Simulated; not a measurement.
# Pd3Ta, r2SCAN: a self-consistent calculation at fixed positions

Program: an electronic-structure code (development build), plane waves with its own PAW datasets. The cell is a known structure type with other elements put in, then strained and with its atoms displaced. It was generated, and needn't be a real material.

## Input

Lengths are in Å, energies in eV and positions fractional. Keys for the starting density, mixing and convergence are left out.

```yaml
crystal:
  lattice:
    - [3.935676, 0.081137, 0.012981]
    - [0.081137, 3.802305, -0.051343]
    - [0.012981, -0.051343, 3.71532]
  atoms:
    - { symbol: Pd, position: [0.954802, 0.509546, 0.512167] }
    - { symbol: Pd, position: [0.483712, 0.980031, 0.522419] }
    - { symbol: Pd, position: [0.477393, 0.538225, 0.024281] }
    - { symbol: Ta, position: [0.007581, 0.977684, 0.00695] }
kpoints:
  mp_grid: { grid: [5, 5, 5], shift: [0.0, 0.5, 0.5] }
magnetization:
  spin_polarized: false
scf:
  occupations: { method: fermi_dirac, width: 0.0575 }
  lower_state_search: "off"
hamiltonian:
  pseudopotentials: { kind: paw }
  xc: r2scan
basis:
  ecutwfc: 500
```

## Result

- Free energy: -30901.6821 eV per cell, -7725.4205 eV per atom (its zero depends on the PAW datasets)
- Energy extrapolated to zero smearing: -30901.6587 eV per cell
- Valence electrons: 67
- k-points at the start of the run: 63
- Spin: not polarised

Electrons near each atom are the smooth valence density's integral over a sphere (radii in Å: Pd 1.40, Ta 1.40). The spheres may overlap, only waves up to 11 Å⁻¹ are summed, and the values aren't ionic charges.

| Atom | Electrons |
|---|---|
| Pd 1 | 17.82 |
| Pd 2 | 17.85 |
| Pd 3 | 17.85 |
| Ta 4 | 11.43 |

Long-wave Fourier components of the smooth valence density, as the integral over the cell of the density times exp(-iG·r), in electrons:

| h k l | d, Å | Re | Im |
|---|---|---|---|
| 1 0 0 | 3.933 | -5.72 | 0.08 |
| 0 1 0 | 3.799 | -5.13 | 6.94 |
| 0 0 1 | 3.714 | -5.33 | 0.53 |
| 1 1 0 | 2.792 | -4.54 | -5.42 |
| 1 0 1 | 2.711 | -4.74 | -3.03 |
| 0 1 -1 | 2.693 | -4.62 | -0.61 |
| 1 0 -1 | 2.690 | -4.09 | -4.29 |
| 1 -1 0 | 2.677 | -5.17 | -0.45 |
| 0 1 1 | 2.620 | -4.19 | 3.29 |
| 1 1 -1 | 2.248 | 29.3 | 6.73 |
| 1 1 1 | 2.216 | 29.3 | 0.08 |
| 1 -1 1 | 2.197 | 28.6 | 1.83 |
| 1 -1 -1 | 2.147 | 26.5 | 7.90 |
| 2 0 0 | 1.966 | 23.3 | 7.03 |

This state isn't known to be the ground state.
